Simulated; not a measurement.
# O8Pr2Mo2, a composed functional +U: a self-consistent calculation at fixed positions

Program: an electronic-structure code (development build), plane waves with its own PAW datasets. The cell is a known structure type with other elements put in, at an estimated volume. It was generated, and needn't be a real material.

## Input

Lengths are in Å, energies in eV and positions fractional. Keys for the starting density, mixing and convergence are left out.

```yaml
crystal:
  lattice:
    - [-3.66783211, 3.66783211, 3.22568231]
    - [3.66783211, -3.66783211, 3.22568231]
    - [3.66783211, 3.66783211, -3.22568231]
  atoms:
    - { symbol: O, position: [0.54, 0.35, 0.19] }
    - { symbol: O, position: [0.1, 0.41, 0.31] }
    - { symbol: O, position: [0.16, 0.35, 0.81] }
    - { symbol: O, position: [0.1, 0.79, 0.69] }
    - { symbol: O, position: [0.21, 0.9, 0.31] }
    - { symbol: O, position: [0.65, 0.46, 0.81] }
    - { symbol: O, position: [0.59, 0.9, 0.69] }
    - { symbol: O, position: [0.65, 0.84, 0.19] }
    - { symbol: Pr, position: [0.0, 0.0, 0.0] }
    - { symbol: Pr, position: [0.75, 0.25, 0.5] }
    - { symbol: Mo, position: [0.5, 0.5, 0.0] }
    - { symbol: Mo, position: [0.25, 0.75, 0.5] }
kpoints:
  mp_grid: { grid: [4, 4, 4], shift: [0.5, 0.5, 0.5] }
magnetization:
  spin_polarized: false
scf:
  occupations: { method: methfessel_paxton, width: 0.1191 }
hamiltonian:
  pseudopotentials: { kind: paw }
  xc: { exchange: pbe, correlation: lda }
  hubbard:
    projectors: all-electron-ortho-atomic
    sites:
      - { species: Mo, l: d, u_eff: 0.75 }
      - { species: Pr, l: f, u_eff: 5.92 }
basis:
  ecutwfc: 420
```

## Result

- Free energy: -28613.5012 eV per cell, -2384.4584 eV per atom (its zero depends on the PAW datasets)
- Energy extrapolated to zero smearing: -28613.4975 eV per cell
- Valence electrons: 102
- k-points at the start of the run: 32 (the crystal's symmetry wasn't imposed)
- Spin: not polarised

Electrons near each atom are the smooth valence density's integral over a sphere (radii in Å: O 0.95, Pr 1.40, Mo 1.40). The spheres may overlap, only waves up to 11 Å⁻¹ are summed, and the values aren't ionic charges.

| Atom | Electrons |
|---|---|
| O 1 | 5.92 |
| O 2 | 5.92 |
| O 3 | 5.92 |
| O 4 | 5.92 |
| O 5 | 5.92 |
| O 6 | 5.92 |
| O 7 | 5.92 |
| O 8 | 5.92 |
| Pr 9 | 10.42 |
| Pr 10 | 10.42 |
| Mo 11 | 15.53 |
| Mo 12 | 15.53 |

Eigenvalues of the Hubbard occupation matrices (for one spin):

- Pr 9 4f: 0.01 0.01 0.02 0.02 0.04 0.04 0.99
- Pr 10 4f: 0.01 0.01 0.02 0.02 0.04 0.04 0.99
- Mo 11 4d: 0.39 0.39 0.39 0.43 0.53
- Mo 12 4d: 0.39 0.39 0.39 0.43 0.53

Long-wave Fourier components of the smooth valence density, as its integral over the cell times exp(-iG·r), in electrons:

| h k l | d, Å | Re | Im |
|---|---|---|---|
| 1 0 -1 | 4.844 | -4.85 | 4.85 |
| 0 1 0 | 4.844 | -4.85 | 4.85 |
| 0 1 -1 | 4.844 | -4.85 | -4.85 |
| 1 0 0 | 4.844 | -4.85 | -4.85 |
| 1 -1 -1 | 3.668 | 37.6 | 0.00 |
| 1 -1 1 | 3.668 | 37.6 | 0.00 |
| 2 -1 -1 | 2.924 | -8.05 | -8.05 |
| 0 1 1 | 2.924 | -8.05 | -8.05 |
| 0 1 -2 | 2.924 | -8.05 | 8.05 |
| 1 0 1 | 2.924 | -8.05 | 8.05 |
| 1 0 -2 | 2.924 | -8.05 | -8.05 |
| 1 -2 0 | 2.924 | -8.05 | 8.05 |
| 1 -2 1 | 2.924 | -8.05 | -8.05 |
| 2 -1 0 | 2.924 | -8.05 | 8.05 |

This state isn't known to be the ground state.
